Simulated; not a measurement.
# Ag2Sc2O4, a composed functional: a self-consistent calculation at fixed positions

Program: an electronic-structure code (development build), plane waves with its own PAW datasets. The cell matches entry 1509495 of the Crystallography Open Database, at 1.000 times its volume per atom.

## Input

Lengths are in Å, energies in eV and positions fractional. Keys for the starting density, mixing and convergence are left out.

```yaml
crystal:
  lattice:
    - [1.615532, 2.798182, 0.0]
    - [-1.615532, 2.798182, 0.0]
    - [0.0, 0.0, 12.378877]
  atoms:
    - { symbol: Ag, position: [0.3333, 0.3334, 0.25] }
    - { symbol: Ag, position: [0.6666, 0.6667, 0.75] }
    - { symbol: Sc, position: [0.0, 0.0, 0.0] }
    - { symbol: Sc, position: [0.0, 0.0, 0.5] }
    - { symbol: O, position: [0.3333, 0.3334, 0.0818] }
    - { symbol: O, position: [0.6666, 0.6667, 0.5818] }
    - { symbol: O, position: [0.3333, 0.3334, 0.4182] }
    - { symbol: O, position: [0.6667, 0.6667, 0.9182] }
kpoints:
  mp_grid: { grid: [6, 6, 2], shift: [0.0, 0.0, 0.0] }
magnetization:
  spin_polarized: false
scf:
  occupations: { method: fermi_dirac }
  lower_state_search: "off"
hamiltonian:
  pseudopotentials: { kind: paw }
  xc: { exchange: { pbe: 0.36, rpbe: 0.64 }, correlation: pbe }
basis:
  ecutwfc: 420
```

## Result

- Free energy: -21750.9535 eV per cell, -2718.8692 eV per atom (its zero depends on the PAW datasets)
- Energy extrapolated to zero smearing: -21750.9535 eV per cell
- Valence electrons: 84
- k-points at the start of the run: 40
- Spin: not polarised

Electrons near each atom are the smooth valence density's integral over a sphere (radii in Å: Ag 1.40, Sc 1.40, O 0.95). The spheres may overlap, only waves up to 11 Å⁻¹ are summed, and the values aren't ionic charges.

| Atom | Electrons |
|---|---|
| Ag 1 | 18.09 |
| Ag 2 | 18.09 |
| Sc 3 | 10.01 |
| Sc 4 | 10.01 |
| O 5 | 5.73 |
| O 6 | 5.73 |
| O 7 | 5.73 |
| O 8 | 5.73 |

Long-wave Fourier components of the smooth valence density, as the integral over the cell of the density times exp(-iG·r), in electrons:

| h k l | d, Å | Re | Im |
|---|---|---|---|
| 0 0 2 | 6.189 | -3.76 | 0.00 |
| 0 0 4 | 3.095 | 30.4 | 0.00 |
| 0 1 0 | 2.798 | -8.77 | 0.01 |
| 1 0 0 | 2.798 | -8.77 | -0.01 |
| 1 1 0 | 2.798 | -8.76 | 0.00 |
| 0 1 1 | 2.729 | -27.5 | 0.01 |
| 0 1 -1 | 2.729 | 27.5 | -0.01 |
| 1 0 1 | 2.729 | -27.5 | -0.01 |
| 1 0 -1 | 2.729 | 27.5 | 0.01 |
| 1 1 1 | 2.729 | 27.5 | 0.00 |
| 1 1 -1 | 2.729 | -27.5 | 0.00 |
| 0 1 2 | 2.550 | 17.8 | 0.00 |
| 0 1 -2 | 2.550 | 17.8 | 0.00 |
| 1 0 2 | 2.550 | 17.8 | 0.00 |

This state isn't known to be the ground state.
